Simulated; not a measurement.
# H2Ge2Sr2Ga2C4B4Nd2, PBE: a self-consistent calculation at fixed positions

Program: an electronic-structure code (development build), plane waves with its own PAW datasets. The cell is a stack of two films. It was generated, and needn't be a real material.

## Input

Lengths are in Å, energies in eV and positions fractional. Keys for the starting density, mixing and convergence are left out.

```yaml
crystal:
  lattice:
    - [4.021428, -0.005398, -0.000697]
    - [-0.007005, 5.225071, 0.008575]
    - [-0.002325, 0.022049, 13.425696]
  atoms:
    - { symbol: H, position: [0.19286, 0.827916, 0.042723] }
    - { symbol: H, position: [0.732675, 0.830861, 0.332248] }
    - { symbol: Ge, position: [0.219978, 0.356324, 0.230812] }
    - { symbol: Ge, position: [0.719058, 0.357646, 0.514807] }
    - { symbol: Sr, position: [0.729522, 0.917779, 0.146829] }
    - { symbol: Sr, position: [0.188247, 0.917228, 0.427688] }
    - { symbol: Ga, position: [0.195495, 0.486534, 0.055279] }
    - { symbol: Ga, position: [0.679983, 0.46596, 0.332394] }
    - { symbol: C, position: [0.244387, 0.19687, 0.938706] }
    - { symbol: C, position: [0.253285, 0.380498, 0.747084] }
    - { symbol: C, position: [0.25586, 0.869481, 0.822006] }
    - { symbol: C, position: [0.240839, 0.68755, 0.613089] }
    - { symbol: B, position: [0.230122, 0.397323, 0.623038] }
    - { symbol: B, position: [0.258538, 0.177859, 0.828745] }
    - { symbol: B, position: [0.245133, 0.684385, 0.73249] }
    - { symbol: B, position: [0.250904, 0.899181, 0.930967] }
    - { symbol: Nd, position: [0.736809, 0.04193, 0.690441] }
    - { symbol: Nd, position: [0.746133, 0.549547, 0.876874] }
kpoints:
  mp_grid: { grid: [5, 4, 2], shift: [0.0, 0.0, 0.5] }
magnetization:
  spin_polarized: false
scf:
  occupations: { method: fermi_dirac }
  lower_state_search: "off"
hamiltonian:
  pseudopotentials: { kind: paw }
  xc: pbe
basis:
  ecutwfc: 420
```

## Result

- Free energy: -39562.4844 eV per cell, -2197.9158 eV per atom (its zero depends on the PAW datasets)
- Energy extrapolated to zero smearing: -39561.8847 eV per cell
- Valence electrons: 132
- k-points at the start of the run: 20
- Spin: not polarised

Electrons near each atom are the smooth valence density's integral over a sphere (radii in Å: H 0.66, Ge 1.40, Sr 1.40, Ga 1.40, C 1.06, B 1.15, Nd 1.40). The spheres may overlap, only waves up to 11 Å⁻¹ are summed, and the values aren't ionic charges.

| Atom | Electrons |
|---|---|
| H 1 | 0.66 |
| H 2 | 0.65 |
| Ge 3 | 13.05 |
| Ge 4 | 12.88 |
| Sr 5 | 8.04 |
| Sr 6 | 8.05 |
| Ga 7 | 12.16 |
| Ga 8 | 12.15 |
| C 9 | 4.08 |
| C 10 | 4.21 |
| C 11 | 4.37 |
| C 12 | 3.94 |
| B 13 | 3.23 |
| B 14 | 4.03 |
| B 15 | 3.78 |
| B 16 | 3.55 |
| Nd 17 | 11.57 |
| Nd 18 | 11.60 |

Long-wave Fourier components of the smooth valence density, as its integral over the cell times exp(-iG·r), in electrons:

| h k l | d, Å | Re | Im |
|---|---|---|---|
| 0 0 1 | 13.426 | -0.11 | 1.31 |
| 0 0 2 | 6.713 | -6.82 | 2.40 |
| 0 1 0 | 5.225 | -24.0 | -13.0 |
| 0 1 1 | 4.875 | -10.3 | 20.5 |
| 0 1 -1 | 4.864 | 1.75 | -5.21 |
| 0 0 3 | 4.475 | -2.50 | 1.57 |
| 0 1 2 | 4.130 | -8.36 | -4.64 |
| 0 1 -2 | 4.117 | -1.06 | 9.67 |
| 1 0 0 | 4.021 | 0.07 | -2.09 |
| 1 0 -1 | 3.853 | 9.14 | -17.2 |
| 1 0 1 | 3.852 | 1.55 | -18.7 |
| 1 0 -2 | 3.450 | 9.72 | 5.08 |
| 1 0 2 | 3.449 | -3.53 | -2.79 |
| 0 1 3 | 3.405 | 8.08 | -9.22 |

This state isn't known to be the ground state.
